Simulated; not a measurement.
# NdH2, B3LYP5: a self-consistent calculation at fixed positions

Program: an electronic-structure code (development build), plane waves with its own PAW datasets. The cell matches entry 1538930 of the Crystallography Open Database, at 0.978 times its volume per atom.

## Input

Lengths are in Å, energies in eV and positions fractional. Keys for the starting density, mixing and convergence are left out.

```yaml
crystal:
  lattice:
    - [0.0, 2.712067, 2.712067]
    - [2.712067, 0.0, 2.712067]
    - [2.712067, 2.712067, 0.0]
  atoms:
    - { symbol: Nd, position: [0.0, 0.0, 0.0] }
    - { symbol: H, position: [0.25, 0.25, 0.25] }
    - { symbol: H, position: [0.75, 0.75, 0.75] }
kpoints:
  mp_grid: { grid: [4, 4, 4], shift: [0, 0, 0] }
magnetization:
  spin_polarized: false
scf:
  occupations: { method: fermi_dirac }
hamiltonian:
  pseudopotentials: { kind: paw }
  xc: b3lyp5
basis:
  ecutwfc: 420
```

## Result

The hybrid ran on the mesh above. Its free energy and density were then corrected to a 6×6×6 mesh, by adding the change that a BLYP run showed between the two meshes.

- Free energy: -7369.3195 eV per cell, -2456.4398 eV per atom (its zero depends on the PAW datasets)
- Valence electrons: 16
- Spin: not polarised

Electrons near each atom are the smooth valence density's integral over a sphere (radii in Å: Nd 1.40, H 0.66). The spheres may overlap, only waves up to 11 Å⁻¹ are summed, and the values aren't ionic charges.

| Atom | Electrons |
|---|---|
| Nd 1 | 11.50 |
| H 2 | 0.71 |
| H 3 | 0.71 |

Long-wave Fourier components of the smooth valence density, as its integral over the cell times exp(-iG·r), in electrons:

| h k l | d, Å | Re | Im |
|---|---|---|---|
| 1 1 1 | 3.132 | 6.89 | 0.00 |
| 0 0 1 | 3.132 | 6.89 | 0.00 |
| 0 1 0 | 3.132 | 6.89 | 0.00 |
| 1 0 0 | 3.132 | 6.89 | 0.00 |
| 0 1 1 | 2.712 | 4.29 | 0.00 |
| 1 0 1 | 2.712 | 4.25 | 0.00 |
| 1 1 0 | 2.712 | 4.31 | 0.00 |
| 1 1 2 | 1.918 | 3.86 | 0.00 |
| 1 2 1 | 1.918 | 3.82 | 0.00 |
| 1 -1 0 | 1.918 | 3.86 | 0.00 |
| 2 1 1 | 1.918 | 3.81 | 0.00 |
| 0 1 -1 | 1.918 | 3.87 | 0.00 |
| 1 0 -1 | 1.918 | 3.82 | 0.00 |
| 0 1 2 | 1.635 | 1.62 | 0.00 |

A later search on this cell and these settings reached a lower state, so the state above isn't the ground state.
